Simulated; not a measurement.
# Br10Re4, r2SCAN: a self-consistent calculation at fixed positions

Program: an electronic-structure code (development build), plane waves with its own PAW datasets. The cell is a slab in vacuum. It was generated, and needn't be a real material.

## Input

Lengths are in Å, energies in eV and positions fractional. Keys for the starting density, mixing and convergence are left out.

```yaml
crystal:
  lattice:
    - [7.289464, 0.0, 0.0]
    - [-0.093769, -13.5514, 0.0]
    - [0.0, 0.0, 20.35180606]
  atoms:
    - { symbol: Br, position: [0.347284, 0.908168, 0.43996485] }
    - { symbol: Br, position: [0.662961, 0.155793, 0.49351404] }
    - { symbol: Br, position: [0.851858, 0.949229, 0.43358587] }
    - { symbol: Br, position: [0.165273, 0.119701, 0.50458864] }
    - { symbol: Re, position: [0.926086, 0.245859, 0.58234665] }
    - { symbol: Re, position: [0.078097, 0.909664, 0.55236801] }
    - { symbol: Re, position: [0.4336, 0.701174, 0.4872173] }
    - { symbol: Re, position: [0.580958, 0.365602, 0.44950748] }
    - { symbol: Br, position: [0.341507, 0.341251, 0.56419659] }
    - { symbol: Br, position: [0.693435, 0.805788, 0.56478391] }
    - { symbol: Br, position: [0.038141, 0.711248, 0.47860187] }
    - { symbol: Br, position: [0.968481, 0.345994, 0.45094993] }
    - { symbol: Br, position: [0.688403, 0.547115, 0.52101824] }
    - { symbol: Br, position: [0.310751, 0.515231, 0.41765335] }
kpoints:
  mp_grid: { grid: [3, 2, 1], shift: [0.5, 0.0, 0.0] }
magnetization:
  spin_polarized: false
scf:
  occupations: { method: fermi_dirac }
  lower_state_search: "off"
hamiltonian:
  pseudopotentials: { kind: paw }
  xc: r2scan
efield:
  axis: 3
  dipole_correction: true
  amplitude: -0.028
basis:
  ecutwfc: 500
```

## Result

- Free energy: -71427.9578 eV per cell, -5101.9970 eV per atom (its zero depends on the PAW datasets)
- Energy extrapolated to zero smearing: -71427.5010 eV per cell
- Valence electrons: 130
- k-points at the start of the run: 4
- Spin: not polarised

Electrons near each atom are the smooth valence density's integral over a sphere (radii in Å: Br 1.40, Re 1.40). The spheres may overlap, only waves up to 11 Å⁻¹ are summed, and the values aren't ionic charges.

| Atom | Electrons |
|---|---|
| Br 1 | 5.89 |
| Br 2 | 5.90 |
| Br 3 | 5.91 |
| Br 4 | 5.90 |
| Re 5 | 12.93 |
| Re 6 | 12.87 |
| Re 7 | 12.84 |
| Re 8 | 12.87 |
| Br 9 | 5.95 |
| Br 10 | 5.96 |
| Br 11 | 5.91 |
| Br 12 | 5.94 |
| Br 13 | 5.93 |
| Br 14 | 5.93 |

Long-wave Fourier components of the smooth valence density, as its integral over the cell times exp(-iG·r), in electrons:

| h k l | d, Å | Re | Im |
|---|---|---|---|
| 0 0 1 | 20.352 | -121 | 0.70 |
| 0 1 0 | 13.551 | -0.60 | -3.70 |
| 0 1 1 | 11.280 | 3.91 | 8.01 |
| 0 1 -1 | 11.280 | -2.92 | -3.64 |
| 0 0 2 | 10.176 | 95.7 | -0.72 |
| 0 1 2 | 8.137 | -5.45 | -8.60 |
| 0 1 -2 | 8.137 | 4.83 | 12.1 |
| 1 0 0 | 7.289 | 1.75 | 0.91 |
| 1 0 1 | 6.862 | -2.92 | 9.12 |
| 1 0 -1 | 6.862 | 1.74 | -10.5 |
| 0 0 3 | 6.784 | -62.5 | -0.33 |
| 0 2 0 | 6.776 | -17.7 | 21.5 |
| 1 -1 0 | 6.438 | 10.2 | 4.34 |
| 0 2 1 | 6.429 | 17.6 | -28.1 |

This state isn't known to be the ground state.
